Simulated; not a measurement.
# Os2Al2, PBE: a self-consistent calculation at fixed positions

Program: an electronic-structure code (development build), plane waves with its own PAW datasets. The cell is a known structure type with other elements put in, then strained and with its atoms displaced. It was generated, and needn't be a real material.

## Input

Lengths are in Å, energies in eV and positions fractional. Keys for the starting density, mixing and convergence are left out.

```yaml
crystal:
  lattice:
    - [2.904448, -0.031311, 0.015712]
    - [-0.600759, 4.858912, 0.082712]
    - [0.022438, 0.076927, 4.260619]
  atoms:
    - { symbol: Os, position: [0.951642, 0.775926, 0.233745] }
    - { symbol: Os, position: [0.0322, 0.196462, 0.738923] }
    - { symbol: Al, position: [0.542483, 0.266416, 0.236538] }
    - { symbol: Al, position: [0.500632, 0.720505, 0.745593] }
kpoints:
  mp_grid: { grid: [6, 4, 4], shift: [0.5, 0.0, 0.5] }
magnetization:
  spin_polarized: false
scf:
  occupations: { method: fermi_dirac }
  lower_state_search: "off"
hamiltonian:
  pseudopotentials: { kind: paw }
  xc: pbe
basis:
  ecutwfc: 420
```

## Result

- Free energy: -23844.3234 eV per cell, -5961.0808 eV per atom (its zero depends on the PAW datasets)
- Energy extrapolated to zero smearing: -23844.2715 eV per cell
- Valence electrons: 38
- k-points at the start of the run: 48
- Spin: not polarised

Electrons near each atom are the smooth valence density's integral over a sphere (radii in Å: Os 1.40, Al 1.40). The spheres may overlap, only waves up to 11 Å⁻¹ are summed, and the values aren't ionic charges.

| Atom | Electrons |
|---|---|
| Os 1 | 14.92 |
| Os 2 | 14.90 |
| Al 3 | 2.53 |
| Al 4 | 2.57 |

Long-wave Fourier components of the smooth valence density, as its integral over the cell times exp(-iG·r), in electrons:

| h k l | d, Å | Re | Im |
|---|---|---|---|
| 0 1 0 | 4.850 | 5.82 | 0.53 |
| 0 0 1 | 4.258 | 0.47 | 0.04 |
| 0 1 1 | 3.258 | 17.5 | 3.18 |
| 0 1 -1 | 3.144 | -17.1 | -0.04 |
| 1 0 0 | 2.878 | 16.0 | 1.03 |
| 1 -1 0 | 2.635 | 7.61 | -0.27 |
| 0 2 0 | 2.425 | -12.3 | -2.14 |
| 1 0 1 | 2.402 | 3.66 | 0.51 |
| 1 0 -1 | 2.368 | -3.18 | 0.12 |
| 1 1 0 | 2.342 | -0.06 | -0.02 |
| 1 -1 -1 | 2.246 | 10.9 | -1.33 |
| 1 -1 1 | 2.235 | -10.6 | -0.53 |
| 0 2 1 | 2.140 | 5.08 | 1.35 |
| 0 0 2 | 2.129 | -10.8 | -1.89 |

This state isn't known to be the ground state.
